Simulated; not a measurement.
# Ga6U2, PBE: a self-consistent calculation at fixed positions

Program: an electronic-structure code (development build), plane waves with its own PAW datasets. The cell matches entry 1523639 of the Crystallography Open Database, at 1.022 times its volume per atom.

## Input

Lengths are in Å, energies in eV and positions fractional. Keys for the starting density, mixing and convergence are left out.

```yaml
crystal:
  lattice:
    - [8.55682511, 0.0, 0.0]
    - [0.0, 4.27841256, 0.0]
    - [0.0, 0.0, 4.27841256]
  atoms:
    - { symbol: Ga, position: [0.0, 0.5, 0.5] }
    - { symbol: Ga, position: [0.5, 0.5, 0.5] }
    - { symbol: Ga, position: [0.25, 0.0, 0.5] }
    - { symbol: Ga, position: [0.75, 0.0, 0.5] }
    - { symbol: Ga, position: [0.25, 0.5, 0.0] }
    - { symbol: Ga, position: [0.75, 0.5, 0.0] }
    - { symbol: U, position: [0.0, 0.0, 0.0] }
    - { symbol: U, position: [0.5, 0.0, 0.0] }
kpoints:
  mp_grid: { grid: [2, 4, 4], shift: [0.0, 0.5, 0.5] }
magnetization:
  spin_polarized: true
scf:
  occupations: { method: fermi_dirac }
hamiltonian:
  pseudopotentials: { kind: paw }
  xc: pbe
basis:
  ecutwfc: 420
```

## Result

- Free energy: -50881.2176 eV per cell, -6360.1522 eV per atom (its zero depends on the PAW datasets)
- Energy extrapolated to zero smearing: -50881.0399 eV per cell
- Valence electrons: 106
- k-points at the start of the run: 6
- Spin: collinear
- Total spin moment of the cell: about 4.5 μB

Electrons near each atom are the smooth valence density's integral over a sphere (radii in Å: Ga 1.40, U 1.40). The spheres may overlap, only waves up to 11 Å⁻¹ are summed, and the values aren't ionic charges. The spin moments are the program's own, from other spheres that don't overlap.

| Atom | Electrons | Spin moment, μB |
|---|---|---|
| Ga 1 | 12.10 | 0.03 |
| Ga 2 | 12.10 | 0.03 |
| Ga 3 | 12.10 | 0.04 |
| Ga 4 | 12.10 | 0.04 |
| Ga 5 | 12.10 | 0.04 |
| Ga 6 | 12.10 | 0.04 |
| U 7 | 10.97 | 1.87 |
| U 8 | 10.97 | 1.87 |

Long-wave Fourier components of the smooth valence density, as the integral over the cell of the density times exp(-iG·r), in electrons:

| h k l | d, Å | Re | Im |
|---|---|---|---|
| 0 0 1 | 4.278 | -4.10 | 0.00 |
| 0 1 0 | 4.278 | -4.10 | 0.00 |
| 2 0 0 | 4.278 | -4.08 | 0.00 |
| 0 1 1 | 3.025 | -7.40 | 0.00 |
| 0 1 -1 | 3.025 | -7.40 | 0.00 |
| 2 0 1 | 3.025 | -7.41 | 0.00 |
| 2 0 -1 | 3.025 | -7.41 | 0.00 |
| 2 1 0 | 3.025 | -7.41 | 0.00 |
| 2 -1 0 | 3.025 | -7.41 | 0.00 |
| 2 1 1 | 2.470 | 55.6 | 0.00 |
| 2 1 -1 | 2.470 | 55.6 | 0.00 |
| 2 -1 1 | 2.470 | 55.6 | 0.00 |
| 2 -1 -1 | 2.470 | 55.6 | 0.00 |
| 0 0 2 | 2.139 | 48.7 | 0.00 |

This state isn't known to be the ground state. An open f shell has many self-consistent states, and a run often ends in a higher one.
